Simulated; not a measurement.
# La2Br2Pt6, r2SCAN: a self-consistent calculation at fixed positions

Program: an electronic-structure code (development build), plane waves with its own PAW datasets. The cell is a known structure type with other elements put in, at an estimated volume. It was generated, and needn't be a real material.

## Input

Lengths are in Å, energies in eV and positions fractional. Keys for the starting density, mixing and convergence are left out.

```yaml
crystal:
  lattice:
    - [3.369108, 1.945153, 5.459962]
    - [-3.369108, 1.945153, 5.459962]
    - [0.0, -3.890307, 5.459962]
  atoms:
    - { symbol: La, position: [0.25, 0.25, 0.25] }
    - { symbol: La, position: [0.75, 0.75, 0.75] }
    - { symbol: Br, position: [0.0, 0.0, 0.0] }
    - { symbol: Br, position: [0.5, 0.5, 0.5] }
    - { symbol: Pt, position: [0.30786, 0.19204, 0.75] }
    - { symbol: Pt, position: [0.75, 0.30786, 0.19204] }
    - { symbol: Pt, position: [0.19204, 0.75, 0.30786] }
    - { symbol: Pt, position: [0.69214, 0.80796, 0.25] }
    - { symbol: Pt, position: [0.25, 0.69214, 0.80796] }
    - { symbol: Pt, position: [0.80796, 0.25, 0.69214] }
kpoints:
  mp_grid: { grid: [4, 4, 4], shift: [0.0, 0.0, 0.0] }
magnetization:
  spin_polarized: false
scf:
  occupations: { method: cold, width: 0.2658 }
  lower_state_search: "off"
hamiltonian:
  pseudopotentials: { kind: paw }
  xc: r2scan
basis:
  ecutwfc: 500
```

## Result

- Free energy: -93334.8779 eV per cell, -9333.4878 eV per atom (its zero depends on the PAW datasets)
- Energy extrapolated to zero smearing: -93334.8836 eV per cell
- Valence electrons: 144
- k-points at the start of the run: 14
- Spin: not polarised

Electrons near each atom are the smooth valence density's integral over a sphere (radii in Å: La 1.40, Br 1.40, Pt 1.40). The spheres may overlap, only waves up to 11 Å⁻¹ are summed, and the values aren't ionic charges.

| Atom | Electrons |
|---|---|
| La 1 | 8.15 |
| La 2 | 8.15 |
| Br 3 | 6.90 |
| Br 4 | 6.90 |
| Pt 5 | 17.12 |
| Pt 6 | 17.12 |
| Pt 7 | 17.12 |
| Pt 8 | 17.12 |
| Pt 9 | 17.12 |
| Pt 10 | 17.12 |

Long-wave Fourier components of the smooth valence density, as its integral over the cell times exp(-iG·r), in electrons:

| h k l | d, Å | Re | Im |
|---|---|---|---|
| 1 1 1 | 5.460 | 0.06 | 0.00 |
| 1 0 1 | 4.753 | 20.8 | 0.00 |
| 1 1 0 | 4.753 | 20.8 | 0.00 |
| 0 1 1 | 4.753 | 20.8 | 0.00 |
| 0 1 -1 | 3.369 | -11.2 | 0.00 |
| 1 0 -1 | 3.369 | -11.2 | 0.00 |
| 1 -1 0 | 3.369 | -11.2 | 0.00 |
| 2 1 1 | 3.352 | -5.00 | 0.00 |
| 1 1 2 | 3.352 | -5.00 | 0.00 |
| 1 2 1 | 3.352 | -5.00 | 0.00 |
| 0 1 2 | 2.867 | -29.1 | 0.00 |
| 1 0 2 | 2.867 | 29.1 | 0.00 |
| 2 0 1 | 2.867 | -29.1 | 0.00 |
| 2 1 0 | 2.867 | 29.1 | 0.00 |

This state isn't known to be the ground state.
